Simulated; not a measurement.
# Mn2Ir2, r2SCAN0: a self-consistent calculation at fixed positions

Program: an electronic-structure code (development build), plane waves with its own PAW datasets. The cell matches entry 1537920 of the Crystallography Open Database, at 0.980 times its volume per atom.

## Input

Lengths are in Å, energies in eV and positions fractional. Keys for the starting density, mixing and convergence are left out.

```yaml
crystal:
  lattice:
    - [3.82968, 0.0, 0.0]
    - [0.0, 3.82968, 0.0]
    - [0.0, 0.0, 3.619072]
  atoms:
    - { symbol: Mn, position: [0.0, 0.5, 0.5] }
    - { symbol: Mn, position: [0.5, 0.0, 0.5] }
    - { symbol: Ir, position: [0.0, 0.0, 0.0] }
    - { symbol: Ir, position: [0.5, 0.5, 0.0] }
kpoints:
  mp_grid: { grid: [3, 3, 4], shift: [0, 0, 0] }
magnetization:
  spin_polarized: false
scf:
  occupations: { method: fermi_dirac }
hamiltonian:
  pseudopotentials: { kind: paw }
  xc: r2scan0
basis:
  ecutwfc: 500
```

## Result

The hybrid ran on the mesh above. Its free energy and density were then corrected to a 5×5×5 mesh, by adding the change that an r2SCAN run showed between the two meshes.

- Free energy: -31689.1395 eV per cell, -7922.2849 eV per atom (its zero depends on the PAW datasets)
- Valence electrons: 64
- k-points at the start of the run: 9
- Spin: not polarised

Electrons near each atom are the smooth valence density's integral over a sphere (radii in Å: Mn 1.40, Ir 1.40). The spheres may overlap, only waves up to 11 Å⁻¹ are summed, and the values aren't ionic charges.

| Atom | Electrons |
|---|---|
| Mn 1 | 14.84 |
| Mn 2 | 14.84 |
| Ir 3 | 16.20 |
| Ir 4 | 16.20 |

Long-wave Fourier components of the smooth valence density, as its integral over the cell times exp(-iG·r), in electrons:

| h k l | d, Å | Re | Im |
|---|---|---|---|
| 0 0 1 | 3.619 | 0.27 | 0.00 |
| 1 1 0 | 2.708 | -1.58 | 0.00 |
| 1 -1 0 | 2.708 | -1.58 | 0.00 |
| 1 1 1 | 2.168 | 28.9 | 0.00 |
| 1 1 -1 | 2.168 | 28.9 | 0.00 |
| 1 -1 1 | 2.168 | 28.9 | 0.00 |
| 1 -1 -1 | 2.168 | 28.9 | 0.00 |
| 0 2 0 | 1.915 | 24.6 | 0.00 |
| 2 0 0 | 1.915 | 24.6 | 0.00 |
| 0 0 2 | 1.810 | 22.4 | 0.00 |
| 0 2 1 | 1.692 | -4.25 | 0.00 |
| 0 2 -1 | 1.692 | -4.25 | 0.00 |
| 2 0 1 | 1.692 | -4.25 | 0.00 |
| 2 0 -1 | 1.692 | -4.25 | 0.00 |

This state isn't known to be the ground state.
